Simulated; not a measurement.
# GaSnPd2S4, LDA +U with spin-orbit coupling: a self-consistent calculation at fixed positions

Program: an electronic-structure code (development build), plane waves with its own PAW datasets. The cell is a known structure type with other elements put in, at an estimated volume. It was generated, and needn't be a real material.

## Input

Lengths are in Å, energies in eV and positions fractional. Keys for the starting density, mixing and convergence are left out.

```yaml
crystal:
  lattice:
    - [0.0, 5.696038, 0.0]
    - [5.696038, 0.0, 0.0]
    - [2.848019, 2.848019, -5.438029]
  atoms:
    - { symbol: Ga, position: [0.0, 0.0, 0.0] }
    - { symbol: Sn, position: [0.5, 0.5, 0.0] }
    - { symbol: Pd, position: [0.25, 0.75, 0.5], spin: 1, spin_axis: [0.42086, 0.42086, -0.80359] }
    - { symbol: Pd, position: [0.75, 0.25, 0.5], spin: 1, spin_axis: [0.42086, 0.42086, -0.80359] }
    - { symbol: S, position: [0.377, 0.377, 0.736] }
    - { symbol: S, position: [0.623, 0.113, 0.264] }
    - { symbol: S, position: [0.887, 0.887, 0.736] }
    - { symbol: S, position: [0.113, 0.623, 0.264] }
kpoints:
  mp_grid: { grid: [4, 4, 4], shift: [0.0, 0.0, 0.5] }
magnetization:
  noncollinear: true
  spin_orbit: true
scf:
  occupations: { method: fermi_dirac, width: 0.0521 }
hamiltonian:
  pseudopotentials: { kind: paw_fr }
  xc: lda
  hubbard:
    projectors: all-electron-ortho-atomic
    sites: [{ species: Pd, l: d, u: 4.7, j: 0.77 }]
basis:
  ecutwfc: 420
```

## Result

- Free energy: -26759.6722 eV per cell, -3344.9590 eV per atom (its zero depends on the PAW datasets)
- Energy extrapolated to zero smearing: -26759.6551 eV per cell
- Valence electrons: 87
- k-points at the start of the run: 32
- Spin: spinor wavefunctions, with every site's spin moment under 0.01 μB

Electrons near each atom are the smooth valence density's integral over a sphere (radii in Å: Ga 1.40, Sn 1.40, Pd 1.40, S 1.32). The spheres may overlap, only waves up to 11 Å⁻¹ are summed, and the values aren't ionic charges.

| Atom | Electrons |
|---|---|
| Ga 1 | 11.95 |
| Sn 2 | 12.25 |
| Pd 3 | 17.48 |
| Pd 4 | 17.48 |
| S 5 | 5.35 |
| S 6 | 5.35 |
| S 7 | 5.35 |
| S 8 | 5.35 |

Eigenvalues of the Hubbard occupation matrices (spin and orbital together):

- Pd 3 4d: 0.90 0.91 0.92 0.92 0.93 0.93 0.97 0.97 0.98 0.98
- Pd 4 4d: 0.90 0.91 0.92 0.92 0.93 0.93 0.97 0.97 0.98 0.98

Long-wave Fourier components of the smooth valence density, as its integral over the cell times exp(-iG·r), in electrons:

| h k l | d, Å | Re | Im |
|---|---|---|---|
| 0 0 1 | 5.438 | -10.2 | 0.00 |
| 0 1 0 | 5.046 | 0.38 | 0.00 |
| 0 1 1 | 5.046 | 0.38 | 0.00 |
| 1 0 0 | 5.046 | 0.38 | 0.00 |
| 1 0 1 | 5.046 | 0.38 | 0.00 |
| 1 1 1 | 4.028 | -7.99 | 0.00 |
| 1 -1 0 | 4.028 | -7.99 | 0.00 |
| 1 1 0 | 3.237 | 42.7 | 11.5 |
| 1 1 2 | 3.237 | 42.7 | -11.5 |
| 1 -1 1 | 3.237 | 42.7 | 11.5 |
| 1 -1 -1 | 3.237 | 42.7 | -11.5 |
| 0 1 2 | 3.058 | 0.64 | 0.00 |
| 0 1 -1 | 3.058 | 0.64 | 0.00 |
| 1 0 2 | 3.058 | 0.64 | 0.00 |

This state isn't known to be the ground state.
